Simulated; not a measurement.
# NF3, revPBE: a self-consistent calculation at fixed positions

Program: an electronic-structure code (development build), plane waves with its own PAW datasets. The system is an isolated atom, molecule or cluster in a periodic box.

## Input

Lengths are in Å, energies in eV and positions fractional. Keys for the starting density, mixing and convergence are left out.

```yaml
crystal:
  lattice:
    - [10.110956, 0.0, 0.0]
    - [0.0, 10.160691, 0.0]
    - [0.0, 0.0, 10.136333]
  atoms:
    - { symbol: "N", position: [0.47028045, 0.480219993, 0.475966607] }
    - { symbol: F, position: [0.515188278, 0.417323133, 0.581674011] }
    - { symbol: F, position: [0.419375936, 0.582676867, 0.514311459] }
    - { symbol: F, position: [0.580624064, 0.513523051, 0.418325989] }
kpoints:
  mp_grid: { grid: [1, 1, 1], shift: [0.0, 0.0, 0.0] }
magnetization:
  spin_polarized: false
scf:
  occupations: { method: fermi_dirac }
  lower_state_search: "off"
hamiltonian:
  pseudopotentials: { kind: paw }
  xc: revpbe
basis:
  ecutwfc: 420
```

## Result

- Free energy: -2807.6939 eV per cell, -701.9235 eV per atom (its zero depends on the PAW datasets)
- Energy extrapolated to zero smearing: -2807.6939 eV per cell
- Valence electrons: 26
- k-points at the start of the run: 1
- Spin: not polarised

Electrons near each atom are the smooth valence density's integral over a sphere (radii in Å: N 1.02, F 0.96). The spheres may overlap, only waves up to 11 Å⁻¹ are summed, and the values aren't ionic charges.

| Atom | Electrons |
|---|---|
| N 1 | 6.64 |
| F 2 | 6.89 |
| F 3 | 7.05 |
| F 4 | 6.92 |

Long-wave Fourier components of the smooth valence density, as its integral over the cell times exp(-iG·r), in electrons:

| h k l | d, Å | Re | Im |
|---|---|---|---|
| 0 1 0 | 10.161 | -23.3 | -0.07 |
| 0 0 1 | 10.136 | -23.4 | -0.12 |
| 1 0 0 | 10.111 | -23.4 | -0.21 |
| 0 1 1 | 7.176 | 22.5 | 0.30 |
| 0 1 -1 | 7.176 | 19.5 | -0.89 |
| 1 1 0 | 7.167 | 22.5 | 0.37 |
| 1 -1 0 | 7.167 | 19.5 | -0.66 |
| 1 0 1 | 7.159 | 22.4 | 0.43 |
| 1 0 -1 | 7.159 | 19.6 | 0.90 |
| 1 1 1 | 5.852 | -23.2 | -0.22 |
| 1 1 -1 | 5.852 | -17.5 | -0.66 |
| 1 -1 1 | 5.852 | -17.3 | -0.84 |
| 1 -1 -1 | 5.852 | -17.5 | 0.53 |
| 0 2 0 | 5.080 | 16.6 | 0.06 |

This state isn't known to be the ground state.
